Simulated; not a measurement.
# CsF5Nb, PBE with spin-orbit coupling: a self-consistent calculation at fixed positions

Program: an electronic-structure code (development build), plane waves with its own PAW datasets. The cell is a crystal's, with a point defect. It was generated, and needn't be a real material.

## Input

Lengths are in Å, energies in eV and positions fractional. Keys for the starting density, mixing and convergence are left out.

```yaml
crystal:
  lattice:
    - [3.944236, 2.306287, 2.810197]
    - [-4.004848, 2.309599, 2.895054]
    - [-0.027438, -4.509573, 2.763895]
  atoms:
    - { symbol: Cs, position: [0.996196, 0.976423, 0.991914] }
    - { symbol: F, position: [0.209503, 0.603375, 0.291611] }
    - { symbol: F, position: [0.325182, 0.16795, 0.581474] }
    - { symbol: F, position: [0.590972, 0.310728, 0.194591] }
    - { symbol: F, position: [0.787152, 0.430138, 0.689581] }
    - { symbol: F, position: [0.453591, 0.696216, 0.786895] }
    - { symbol: Nb, position: [0.509227, 0.503034, 0.484303], spin: 1, spin_axis: [-0.12849, 0.7432, -0.65662] }
kpoints:
  mp_grid: { grid: [4, 4, 4], shift: [0.5, 0.5, 0.0] }
magnetization:
  noncollinear: true
  spin_orbit: true
scf:
  occupations: { method: fermi_dirac, width: 0.0684 }
hamiltonian:
  pseudopotentials: { kind: paw_fr }
  xc: pbe
basis:
  ecutwfc: 420
```

## Result

- Free energy: -14275.7858 eV per cell, -2039.3980 eV per atom (its zero depends on the PAW datasets)
- Energy extrapolated to zero smearing: -14275.7776 eV per cell
- Valence electrons: 57
- k-points at the start of the run: 64
- Spin: spinor wavefunctions
- Total spin moment of the cell: about (0.5, 0.7, 0.3) μB

Electrons near each atom are the smooth valence density's integral over a sphere (radii in Å: Cs 1.40, F 0.96, Nb 1.40). The spheres may overlap, only waves up to 11 Å⁻¹ are summed, and the values aren't ionic charges. The spin moments are the program's own, under a smooth weight round each atom that overlaps its neighbours', so an atom can show some of a neighbour's spin and they needn't add up to the total.

| Atom | Electrons | Spin moment (x, y, z), μB |
|---|---|---|
| Cs 1 | 6.68 | 0.00, 0.00, 0.00 |
| F 2 | 6.71 | 0.03, 0.02, 0.02 |
| F 3 | 6.65 | 0.03, 0.05, 0.03 |
| F 4 | 6.73 | 0.04, 0.06, 0.01 |
| F 5 | 6.76 | 0.04, 0.04, 0.03 |
| F 6 | 6.73 | 0.03, 0.04, 0.01 |
| Nb 7 | 11.99 | 0.30, 0.38, 0.17 |

Long-wave Fourier components of the smooth valence density, as its integral over the cell times exp(-iG·r), in electrons:

| h k l | d, Å | Re | Im |
|---|---|---|---|
| 0 1 0 | 5.416 | -16.5 | -3.45 |
| 1 0 0 | 5.318 | -15.4 | -3.53 |
| 0 0 1 | 5.244 | -9.87 | 2.56 |
| 1 -1 0 | 3.974 | 6.79 | -7.07 |
| 0 1 -1 | 3.946 | 14.7 | 2.34 |
| 1 0 -1 | 3.944 | 14.9 | 5.94 |
| 1 1 0 | 3.638 | 17.9 | -1.85 |
| 0 1 1 | 3.611 | 9.02 | 6.66 |
| 1 0 1 | 3.554 | 6.56 | 2.95 |
| 1 1 -1 | 3.190 | -15.1 | 7.59 |
| 1 -1 -1 | 3.187 | -3.19 | 0.88 |
| 1 -1 1 | 3.148 | -5.17 | 7.47 |
| 1 1 1 | 2.822 | 18.9 | -3.22 |
| 0 2 0 | 2.708 | 2.58 | -4.71 |

This state isn't known to be the ground state.
